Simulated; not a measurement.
# Zn8Sb8, PBE: a self-consistent calculation at fixed positions

Program: an electronic-structure code (development build), plane waves with its own PAW datasets. The cell is a crystal's, with a point defect. It was generated, and needn't be a real material.

## Input

Lengths are in Å, energies in eV and positions fractional. Keys for the starting density, mixing and convergence are left out.

```yaml
crystal:
  lattice:
    - [6.345822, -0.049863, 0.131094]
    - [-0.062076, 7.646637, 0.031173]
    - [0.171088, 0.032679, 7.967321]
  atoms:
    - { symbol: Zn, position: [0.425784, 0.101958, 0.877883] }
    - { symbol: Sb, position: [0.028942, 0.88702, 0.412282] }
    - { symbol: Zn, position: [0.925346, 0.402514, 0.128074] }
    - { symbol: Zn, position: [0.625025, 0.599029, 0.617367] }
    - { symbol: Zn, position: [0.583073, 0.936545, 0.122114] }
    - { symbol: Zn, position: [0.960173, 0.062098, 0.613564] }
    - { symbol: Zn, position: [0.991152, 0.563311, 0.896154] }
    - { symbol: Zn, position: [0.433228, 0.388894, 0.389985] }
    - { symbol: Sb, position: [0.145543, 0.088726, 0.095745] }
    - { symbol: Zn, position: [0.328716, 0.933612, 0.59106] }
    - { symbol: Sb, position: [0.620237, 0.425946, 0.880371] }
    - { symbol: Sb, position: [0.828441, 0.598761, 0.41795] }
    - { symbol: Sb, position: [0.871768, 0.004806, 0.911934] }
    - { symbol: Sb, position: [0.604877, 0.017981, 0.384428] }
    - { symbol: Sb, position: [0.304244, 0.591764, 0.129165] }
    - { symbol: Sb, position: [0.168597, 0.440257, 0.615994] }
kpoints:
  mp_grid: { grid: [3, 3, 3], shift: [0.0, 0.5, 0.0] }
magnetization:
  spin_polarized: false
scf:
  occupations: { method: fermi_dirac }
  lower_state_search: "off"
hamiltonian:
  pseudopotentials: { kind: paw }
  xc: pbe
basis:
  ecutwfc: 420
```

## Result

- Free energy: -78416.6041 eV per cell, -4901.0378 eV per atom (its zero depends on the PAW datasets)
- Energy extrapolated to zero smearing: -78416.5154 eV per cell
- Valence electrons: 216
- k-points at the start of the run: 14
- Spin: not polarised

Electrons near each atom are the smooth valence density's integral over a sphere (radii in Å: Zn 1.40, Sb 1.40). The spheres may overlap, only waves up to 11 Å⁻¹ are summed, and the values aren't ionic charges.

| Atom | Electrons |
|---|---|
| Zn 1 | 11.32 |
| Sb 2 | 13.59 |
| Zn 3 | 11.29 |
| Zn 4 | 11.91 |
| Zn 5 | 11.62 |
| Zn 6 | 11.70 |
| Zn 7 | 11.35 |
| Zn 8 | 11.21 |
| Sb 9 | 13.37 |
| Zn 10 | 11.42 |
| Sb 11 | 13.19 |
| Sb 12 | 13.66 |
| Sb 13 | 13.44 |
| Sb 14 | 13.39 |
| Sb 15 | 13.03 |
| Sb 16 | 13.15 |

Long-wave Fourier components of the smooth valence density, as its integral over the cell times exp(-iG·r), in electrons:

| h k l | d, Å | Re | Im |
|---|---|---|---|
| 0 0 1 | 7.962 | -3.64 | -2.40 |
| 0 1 0 | 7.646 | 4.40 | -0.90 |
| 1 0 0 | 6.341 | 7.26 | 3.83 |
| 0 1 1 | 5.539 | 7.98 | -21.3 |
| 0 1 -1 | 5.491 | -6.74 | -11.4 |
| 1 0 1 | 5.065 | -0.01 | 3.16 |
| 1 -1 0 | 4.920 | 7.56 | -6.68 |
| 1 0 -1 | 4.861 | 4.74 | -2.53 |
| 1 1 0 | 4.842 | -6.87 | 1.74 |
| 1 -1 1 | 4.237 | -8.97 | 16.5 |
| 1 1 1 | 4.208 | 6.30 | 2.49 |
| 1 -1 -1 | 4.136 | -26.7 | 1.17 |
| 1 1 -1 | 4.070 | -8.69 | -9.07 |
| 0 0 2 | 3.981 | 32.7 | -0.15 |

This state isn't known to be the ground state.
